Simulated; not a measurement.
# RhLiOs2, revPBE: a self-consistent calculation at fixed positions

Program: an electronic-structure code (development build), plane waves with its own PAW datasets. The cell is a known structure type with other elements put in, then strained and with its atoms displaced. It was generated, and needn't be a real material.

## Input

Lengths are in Å, energies in eV and positions fractional. Keys for the starting density, mixing and convergence are left out.

```yaml
crystal:
  lattice:
    - [3.382078, -0.016707, 0.024059]
    - [-1.705508, 2.952681, 0.018121]
    - [-1.657888, 1.044746, 5.390668]
  atoms:
    - { symbol: Rh, position: [0.015596, 0.935022, 0.003323], spin: 1, spin_axis: [0.83751, -0.00111, -0.54642] }
    - { symbol: Li, position: [0.515122, 0.501068, 0.494701] }
    - { symbol: Os, position: [0.379514, 0.781559, 0.72237], spin: 2, spin_axis: [0.36077, -0.776, 0.51737] }
    - { symbol: Os, position: [0.701004, 0.240222, 0.210696], spin: 2, spin_axis: [0.13781, 0.41462, -0.8995] }
kpoints:
  mp_grid: { grid: [6, 6, 4], shift: [0.5, 0.0, 0.5] }
magnetization:
  noncollinear: true
  spin_orbit: false
scf:
  occupations: { method: fermi_dirac }
hamiltonian:
  pseudopotentials: { kind: paw }
  xc: revpbe
basis:
  ecutwfc: 420
```

## Result

- Free energy: -29392.9242 eV per cell, -7348.2311 eV per atom (its zero depends on the PAW datasets)
- Energy extrapolated to zero smearing: -29392.8493 eV per cell
- Valence electrons: 52
- k-points at the start of the run: 144
- Spin: spinor wavefunctions, with every site's spin moment under 0.01 μB

Electrons near each atom are the smooth valence density's integral over a sphere (radii in Å: Rh 1.40, Li 1.40, Os 1.40). The spheres may overlap, only waves up to 11 Å⁻¹ are summed, and the values aren't ionic charges.

| Atom | Electrons |
|---|---|
| Rh 1 | 17.67 |
| Li 2 | 4.31 |
| Os 3 | 15.05 |
| Os 4 | 15.51 |

Long-wave Fourier components of the smooth valence density, as its integral over the cell times exp(-iG·r), in electrons:

| h k l | d, Å | Re | Im |
|---|---|---|---|
| 0 0 1 | 5.391 | 12.9 | -0.15 |
| 1 -1 -1 | 2.897 | 13.5 | -7.19 |
| 0 1 0 | 2.886 | 9.85 | 3.94 |
| 1 0 0 | 2.885 | -0.65 | 1.49 |
| 0 1 1 | 2.785 | -5.31 | 1.49 |
| 1 -1 0 | 2.769 | -4.39 | -2.23 |
| 1 0 -1 | 2.727 | -1.13 | 5.42 |
| 0 0 2 | 2.696 | -3.18 | -6.90 |
| 1 0 1 | 2.393 | 21.4 | -1.63 |
| 1 -1 -2 | 2.378 | 19.6 | -11.2 |
| 0 1 -1 | 2.357 | 22.0 | -0.25 |
| 0 1 2 | 2.200 | 3.17 | 1.78 |
| 1 -1 1 | 2.180 | -0.56 | -3.87 |
| 1 0 -2 | 2.143 | 10.0 | -3.53 |

This state isn't known to be the ground state.
